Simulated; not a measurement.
# Sn4Pd4Y4, PBE: a self-consistent calculation at fixed positions

Program: an electronic-structure code (development build), plane waves with its own PAW datasets. The cell is a known structure type with other elements put in, at an estimated volume. It was generated, and needn't be a real material.

## Input

Lengths are in Å, energies in eV and positions fractional. Keys for the starting density, mixing and convergence are left out.

```yaml
crystal:
  lattice:
    - [7.161342, 0.0, 0.0]
    - [0.0, 4.54914, 0.0]
    - [0.0, 0.0, 7.823771]
  atoms:
    - { symbol: Sn, position: [0.301, 0.25, 0.41] }
    - { symbol: Sn, position: [0.199, 0.75, 0.91] }
    - { symbol: Sn, position: [0.801, 0.25, 0.09] }
    - { symbol: Sn, position: [0.699, 0.75, 0.59] }
    - { symbol: Pd, position: [0.199, 0.25, 0.09] }
    - { symbol: Pd, position: [0.301, 0.75, 0.59] }
    - { symbol: Pd, position: [0.699, 0.25, 0.41] }
    - { symbol: Pd, position: [0.801, 0.75, 0.91] }
    - { symbol: "Y", position: [0.0, 0.25, 0.7] }
    - { symbol: "Y", position: [0.5, 0.75, 0.2] }
    - { symbol: "Y", position: [0.5, 0.25, 0.8] }
    - { symbol: "Y", position: [0.0, 0.75, 0.3] }
kpoints:
  mp_grid: { grid: [3, 4, 3], shift: [0.0, 0.0, 0.0] }
magnetization:
  spin_polarized: false
scf:
  occupations: { method: cold, width: 0.0217 }
  lower_state_search: "off"
hamiltonian:
  pseudopotentials: { kind: paw }
  xc: pbe
basis:
  ecutwfc: 420
```

## Result

- Free energy: -67393.7549 eV per cell, -5616.1462 eV per atom (its zero depends on the PAW datasets)
- Energy extrapolated to zero smearing: -67393.7547 eV per cell
- Valence electrons: 172
- k-points at the start of the run: 12
- Spin: not polarised

Electrons near each atom are the smooth valence density's integral over a sphere (radii in Å: Sn 1.40, Pd 1.40, Y 1.40). The spheres may overlap, only waves up to 11 Å⁻¹ are summed, and the values aren't ionic charges.

| Atom | Electrons |
|---|---|
| Sn 1 | 12.51 |
| Sn 2 | 12.51 |
| Sn 3 | 12.51 |
| Sn 4 | 12.51 |
| Pd 5 | 17.45 |
| Pd 6 | 17.45 |
| Pd 7 | 17.45 |
| Pd 8 | 17.45 |
| Y 9 | 8.86 |
| Y 10 | 8.86 |
| Y 11 | 8.86 |
| Y 12 | 8.86 |

Long-wave Fourier components of the smooth valence density, as its integral over the cell times exp(-iG·r), in electrons:

| h k l | d, Å | Re | Im |
|---|---|---|---|
| 1 0 1 | 5.282 | 18.5 | 0.00 |
| 1 0 -1 | 5.282 | 18.5 | 0.00 |
| 0 1 1 | 3.933 | -25.3 | 0.00 |
| 0 1 -1 | 3.933 | 25.3 | 0.00 |
| 0 0 2 | 3.912 | 18.5 | 0.00 |
| 2 0 0 | 3.581 | -47.3 | 0.00 |
| 1 1 1 | 3.447 | -12.0 | 0.00 |
| 1 1 -1 | 3.447 | -12.0 | 0.00 |
| 1 -1 1 | 3.447 | 12.0 | 0.00 |
| 1 -1 -1 | 3.447 | 12.0 | 0.00 |
| 1 0 2 | 3.433 | -12.9 | 0.00 |
| 1 0 -2 | 3.433 | 12.9 | 0.00 |
| 2 0 1 | 3.256 | -4.63 | 0.00 |
| 2 0 -1 | 3.256 | 4.63 | 0.00 |

This state isn't known to be the ground state.
